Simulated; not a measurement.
# Si4As4Ta4, RPBE: a self-consistent calculation at fixed positions

Program: an electronic-structure code (development build), plane waves with its own PAW datasets. The cell is disordered. It was generated, and needn't be a real material.

## Input

Lengths are in Å, energies in eV and positions fractional. Keys for the starting density, mixing and convergence are left out.

```yaml
crystal:
  lattice:
    - [6.113534, 0.866913, 0.482681]
    - [-0.450569, 6.538306, 0.341971]
    - [0.019087, 0.199433, 5.114378]
  atoms:
    - { symbol: Si, position: [0.679194, 0.295889, 0.767644] }
    - { symbol: Si, position: [0.840903, 0.168487, 0.391719] }
    - { symbol: Si, position: [0.949034, 0.57355, 0.660737] }
    - { symbol: Si, position: [0.115541, 0.261395, 0.621601] }
    - { symbol: As, position: [0.255671, 0.462391, 0.913531] }
    - { symbol: As, position: [0.56902, 0.620687, 0.700283] }
    - { symbol: As, position: [0.92865, 0.827365, 0.314168] }
    - { symbol: As, position: [0.308322, 0.761327, 0.130183] }
    - { symbol: Ta, position: [0.238092, 0.874302, 0.625865] }
    - { symbol: Ta, position: [0.683789, 0.532788, 0.199483] }
    - { symbol: Ta, position: [0.453785, 0.145817, 0.198058] }
    - { symbol: Ta, position: [0.780688, 0.915923, 0.84507] }
kpoints:
  mp_grid: { grid: [3, 3, 4], shift: [0.0, 0.0, 0.0] }
magnetization:
  spin_polarized: false
scf:
  occupations: { method: fermi_dirac, width: 0.0342 }
  lower_state_search: "off"
hamiltonian:
  pseudopotentials: { kind: paw }
  xc: rpbe
basis:
  ecutwfc: 420
```

## Result

- Free energy: -61774.5920 eV per cell, -5147.8827 eV per atom (its zero depends on the PAW datasets)
- Energy extrapolated to zero smearing: -61774.5745 eV per cell
- Valence electrons: 128
- k-points at the start of the run: 19
- Spin: not polarised

Electrons near each atom are the smooth valence density's integral over a sphere (radii in Å: Si 1.40, As 1.40, Ta 1.40). The spheres may overlap, only waves up to 11 Å⁻¹ are summed, and the values aren't ionic charges.

| Atom | Electrons |
|---|---|
| Si 1 | 3.93 |
| Si 2 | 3.83 |
| Si 3 | 4.05 |
| Si 4 | 3.73 |
| As 5 | 14.51 |
| As 6 | 14.89 |
| As 7 | 14.61 |
| As 8 | 14.44 |
| Ta 9 | 11.33 |
| Ta 10 | 11.24 |
| Ta 11 | 11.09 |
| Ta 12 | 11.33 |

Long-wave Fourier components of the smooth valence density, as its integral over the cell times exp(-iG·r), in electrons:

| h k l | d, Å | Re | Im |
|---|---|---|---|
| 0 1 0 | 6.520 | -4.78 | 31.3 |
| 1 0 0 | 6.156 | -11.9 | -3.68 |
| 0 0 1 | 5.081 | 10.7 | -0.99 |
| 1 1 0 | 4.637 | 12.9 | 5.78 |
| 1 -1 0 | 4.331 | 12.1 | -3.48 |
| 0 1 1 | 4.183 | -9.39 | -11.1 |
| 1 0 1 | 4.083 | -8.48 | -11.7 |
| 0 1 -1 | 3.853 | -9.87 | 6.35 |
| 1 0 -1 | 3.772 | -11.7 | -5.81 |
| 1 1 1 | 3.652 | 2.73 | 12.8 |
| 1 -1 1 | 3.297 | -27.0 | 22.7 |
| 1 -1 -1 | 3.295 | 18.8 | 5.05 |
| 0 2 0 | 3.260 | -0.62 | 6.89 |
| 1 1 -1 | 3.236 | -8.28 | 11.7 |

This state isn't known to be the ground state.
